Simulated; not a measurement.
# As4In2Zn2, r2SCAN0: a self-consistent calculation at fixed positions

Program: an electronic-structure code (development build), plane waves with its own PAW datasets. The cell is a known structure type with other elements put in, then strained and with its atoms displaced. It was generated, and needn't be a real material.

## Input

Lengths are in Å, energies in eV and positions fractional. Keys for the starting density, mixing and convergence are left out.

```yaml
crystal:
  lattice:
    - [0.01532, 5.719954, 0.020529]
    - [5.828154, 0.01532, -0.010247]
    - [2.931812, 2.847452, -5.861876]
  atoms:
    - { symbol: As, position: [0.360575, 0.371656, 0.753744] }
    - { symbol: As, position: [0.617555, 0.150276, 0.22823] }
    - { symbol: As, position: [0.917494, 0.889142, 0.701345] }
    - { symbol: As, position: [0.131723, 0.605184, 0.246919] }
    - { symbol: In, position: [0.500379, 0.516553, 0.002997] }
    - { symbol: In, position: [0.25983, 0.733499, 0.49907] }
    - { symbol: Zn, position: [0.997725, 0.03309, 0.995023] }
    - { symbol: Zn, position: [0.741104, 0.260729, 0.519972] }
kpoints:
  mp_grid: { grid: [2, 2, 2], shift: [0, 0, 0] }
magnetization:
  spin_polarized: false
scf:
  occupations: { method: gaussian, width: 0.0549 }
hamiltonian:
  pseudopotentials: { kind: paw }
  xc: r2scan0
basis:
  ecutwfc: 500
```

## Result

The hybrid ran on the mesh above. Its free energy and density were then corrected to a 4×4×3 mesh, by adding the change that an r2SCAN run showed between the two meshes.

- Free energy: -37326.2033 eV per cell, -4665.7754 eV per atom (its zero depends on the PAW datasets)
- Valence electrons: 110
- k-points at the start of the run: 8
- Spin: not polarised

Electrons near each atom are the smooth valence density's integral over a sphere (radii in Å: As 1.40, In 1.40, Zn 1.40). The spheres may overlap, only waves up to 11 Å⁻¹ are summed, and the values aren't ionic charges.

| Atom | Electrons |
|---|---|
| As 1 | 14.29 |
| As 2 | 14.19 |
| As 3 | 14.15 |
| As 4 | 14.22 |
| In 5 | 11.75 |
| In 6 | 11.79 |
| Zn 7 | 11.22 |
| Zn 8 | 11.25 |

Long-wave Fourier components of the smooth valence density, as its integral over the cell times exp(-iG·r), in electrons:

| h k l | d, Å | Re | Im |
|---|---|---|---|
| 0 0 1 | 5.867 | -1.54 | 0.90 |
| 0 1 1 | 5.227 | -0.39 | -1.54 |
| 0 1 0 | 5.212 | -3.67 | -4.62 |
| 1 0 0 | 5.156 | 0.86 | -4.21 |
| 1 0 1 | 5.127 | -1.95 | 2.72 |
| 1 1 1 | 4.093 | -0.12 | -0.82 |
| 1 -1 0 | 4.071 | 0.12 | 1.69 |
| 1 1 0 | 3.361 | 37.0 | 40.0 |
| 1 -1 -1 | 3.357 | 28.4 | -38.2 |
| 1 1 2 | 3.353 | 40.3 | -46.9 |
| 1 -1 1 | 3.333 | 29.9 | 43.8 |
| 0 1 2 | 3.253 | 2.29 | -3.01 |
| 0 1 -1 | 3.242 | -0.32 | -6.47 |
| 1 0 -1 | 3.239 | -3.37 | -4.38 |

This state isn't known to be the ground state.
